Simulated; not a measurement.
# Co2Ga2, r2SCAN: a self-consistent calculation at fixed positions

Program: an electronic-structure code (development build), plane waves with its own PAW datasets. The cell is strained, with displaced atoms. It was generated, and needn't be a real material.

## Input

Lengths are in Å, energies in eV and positions fractional. Keys for the starting density, mixing and convergence are left out.

```yaml
crystal:
  lattice:
    - [5.664363, 0.015578, 0.008364]
    - [0.007789, 2.81101, 0.004152]
    - [0.004182, 0.004152, 2.82907]
  atoms:
    - { symbol: Co, position: [0.996396, 0.984637, 0.03936] }
    - { symbol: Co, position: [0.51219, 0.03131, 0.031307] }
    - { symbol: Ga, position: [0.283067, 0.516626, 0.512954] }
    - { symbol: Ga, position: [0.753645, 0.548771, 0.525598] }
kpoints:
  mp_grid: { grid: [3, 6, 6], shift: [0.0, 0.0, 0.0] }
magnetization:
  spin_polarized: false
scf:
  occupations: { method: fermi_dirac, width: 0.0657 }
  lower_state_search: "off"
hamiltonian:
  pseudopotentials: { kind: paw }
  xc: r2scan
basis:
  ecutwfc: 500
```

## Result

- Free energy: -17844.0207 eV per cell, -4461.0052 eV per atom (its zero depends on the PAW datasets)
- Energy extrapolated to zero smearing: -17844.0050 eV per cell
- Valence electrons: 60
- k-points at the start of the run: 56
- Spin: not polarised

Electrons near each atom are the smooth valence density's integral over a sphere (radii in Å: Co 1.39, Ga 1.40). The spheres may overlap, only waves up to 11 Å⁻¹ are summed, and the values aren't ionic charges.

| Atom | Electrons |
|---|---|
| Co 1 | 17.01 |
| Co 2 | 17.27 |
| Ga 3 | 12.59 |
| Ga 4 | 12.73 |

Long-wave Fourier components of the smooth valence density, as its integral over the cell times exp(-iG·r), in electrons:

| h k l | d, Å | Re | Im |
|---|---|---|---|
| 1 0 0 | 5.664 | -2.07 | 1.79 |
| 2 0 0 | 2.832 | 7.57 | 2.68 |
| 0 0 1 | 2.829 | 6.49 | -3.30 |
| 0 1 0 | 2.811 | 7.10 | 2.38 |
| 1 0 1 | 2.534 | 0.96 | 0.34 |
| 1 0 -1 | 2.528 | 1.82 | 1.70 |
| 1 1 0 | 2.523 | 0.18 | 4.53 |
| 1 -1 0 | 2.512 | 3.18 | -1.95 |
| 2 0 1 | 2.005 | 31.3 | -9.94 |
| 2 1 0 | 2.001 | 31.0 | -7.76 |
| 2 0 -1 | 1.999 | 32.1 | 1.70 |
| 0 1 1 | 1.997 | 31.2 | -9.49 |
| 0 1 -1 | 1.991 | 32.2 | 2.05 |
| 2 -1 0 | 1.990 | 32.2 | -0.40 |

This state isn't known to be the ground state.
